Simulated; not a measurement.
# AlP, a composed functional: a self-consistent calculation at fixed positions

Program: an electronic-structure code (development build), plane waves with its own PAW datasets. The cell is strained, with displaced atoms. It was generated, and needn't be a real material.

## Input

Lengths are in Å, energies in eV and positions fractional. Keys for the starting density, mixing and convergence are left out.

```yaml
crystal:
  lattice:
    - [-0.005984, 2.720022, 2.710103]
    - [2.715831, -0.001036, 2.705155]
    - [2.714721, 2.713963, 7.4e-05]
  atoms:
    - { symbol: Al, position: [0.004025, 0.999388, 0.001981] }
    - { symbol: P, position: [0.288037, 0.221625, 0.238534] }
kpoints:
  mp_grid: { grid: [6, 6, 6], shift: [0.5, 0.0, 0.0] }
magnetization:
  spin_polarized: false
scf:
  occupations: { method: methfessel_paxton, width: 0.021 }
  lower_state_search: "off"
hamiltonian:
  pseudopotentials: { kind: paw }
  xc: { exchange: { rpbe: 0.68, pbe: 0.32 }, correlation: pbe }
basis:
  ecutwfc: 420
```

## Result

- Free energy: -1298.5414 eV per cell, -649.2707 eV per atom (its zero depends on the PAW datasets)
- Energy extrapolated to zero smearing: -1298.5414 eV per cell
- Valence electrons: 8
- k-points at the start of the run: 108
- Spin: not polarised

Electrons near each atom are the smooth valence density's integral over a sphere (radii in Å: Al 1.40, P 1.39). The spheres may overlap, only waves up to 11 Å⁻¹ are summed, and the values aren't ionic charges.

| Atom | Electrons |
|---|---|
| Al 1 | 2.38 |
| P 2 | 4.82 |

Long-wave Fourier components of the smooth valence density, as its integral over the cell times exp(-iG·r), in electrons:

| h k l | d, Å | Re | Im |
|---|---|---|---|
| 1 0 0 | 3.141 | 0.09 | -2.05 |
| 0 1 0 | 3.133 | 0.95 | -2.02 |
| 1 1 1 | 3.132 | 0.56 | 2.05 |
| 0 0 1 | 3.132 | 0.73 | -2.06 |
| 0 1 1 | 2.718 | -1.09 | -0.36 |
| 1 0 1 | 2.717 | -1.12 | 0.23 |
| 1 1 0 | 2.708 | -1.13 | 0.08 |
| 1 -1 0 | 1.924 | 0.05 | -0.07 |
| 1 0 -1 | 1.920 | 0.03 | -0.05 |
| 2 1 1 | 1.920 | 0.01 | -0.03 |
| 1 1 2 | 1.919 | 0.06 | 0.02 |
| 1 2 1 | 1.917 | 0.07 | 0.03 |
| 0 1 -1 | 1.916 | 0.09 | 0.02 |
| 1 -1 -1 | 1.641 | -0.26 | -0.13 |

This state isn't known to be the ground state.
